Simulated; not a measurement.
# W2Se4, r2SCANh: a self-consistent calculation at fixed positions

Program: an electronic-structure code (development build), plane waves with its own PAW datasets. The cell is strained, with displaced atoms. It was generated, and needn't be a real material.

## Input

Lengths are in Å, energies in eV and positions fractional. Keys for the starting density, mixing and convergence are left out.

```yaml
crystal:
  lattice:
    - [1.586238, 2.756156, -0.017585]
    - [-1.622681, 2.777197, -0.026287]
    - [0.034302, -0.099856, 12.574807]
  atoms:
    - { symbol: W, position: [0.354745, 0.327786, 0.251901], spin: 1.0 }
    - { symbol: W, position: [0.662274, 0.683459, 0.747267], spin: 1.0 }
    - { symbol: Se, position: [0.313826, 0.328198, 0.622871] }
    - { symbol: Se, position: [0.6494, 0.67645, 0.118721] }
    - { symbol: Se, position: [0.310029, 0.333352, 0.878995] }
    - { symbol: Se, position: [0.680964, 0.655567, 0.372883] }
kpoints:
  mp_grid: { grid: [4, 4, 1], shift: [0, 0, 0] }
magnetization:
  spin_polarized: true
scf:
  occupations: { method: fermi_dirac }
hamiltonian:
  pseudopotentials: { kind: paw }
  xc: r2scanh
basis:
  ecutwfc: 500
```

## Result

The hybrid ran on the mesh above. Its free energy and density were then corrected to a 6×6×2 mesh, by adding the change that an r2SCAN run showed between the two meshes.

- Free energy: -42705.3045 eV per cell, -7117.5508 eV per atom (its zero depends on the PAW datasets)
- Valence electrons: 92
- k-points at the start of the run: 10
- Spin: collinear, with every site's spin moment under 0.01 μB

Electrons near each atom are the smooth valence density's integral over a sphere (radii in Å: W 1.40, Se 1.40). The spheres may overlap, only waves up to 11 Å⁻¹ are summed, and the values aren't ionic charges.

| Atom | Electrons |
|---|---|
| W 1 | 12.86 |
| W 2 | 12.82 |
| Se 3 | 15.52 |
| Se 4 | 15.35 |
| Se 5 | 15.38 |
| Se 6 | 15.59 |

Long-wave Fourier components of the smooth valence density, as its integral over the cell times exp(-iG·r), in electrons:

| h k l | d, Å | Re | Im |
|---|---|---|---|
| 0 0 1 | 12.573 | 0.31 | -0.13 |
| 0 0 2 | 6.287 | -21.9 | -0.10 |
| 0 0 3 | 4.191 | 2.67 | 0.38 |
| 0 0 4 | 3.143 | -29.1 | -1.67 |
| 0 1 0 | 2.792 | -26.5 | -0.04 |
| 1 1 0 | 2.766 | -29.5 | -1.30 |
| 1 0 0 | 2.760 | -25.8 | -1.00 |
| 0 1 -1 | 2.732 | -12.4 | 0.09 |
| 0 1 1 | 2.718 | 13.4 | 1.53 |
| 1 1 -1 | 2.711 | 12.5 | 2.44 |
| 1 0 -1 | 2.698 | -15.7 | -2.95 |
| 1 0 1 | 2.694 | 13.4 | 1.77 |
| 1 1 1 | 2.693 | -11.7 | -3.29 |
| 0 1 -2 | 2.563 | 3.85 | 1.02 |

This state isn't known to be the ground state.
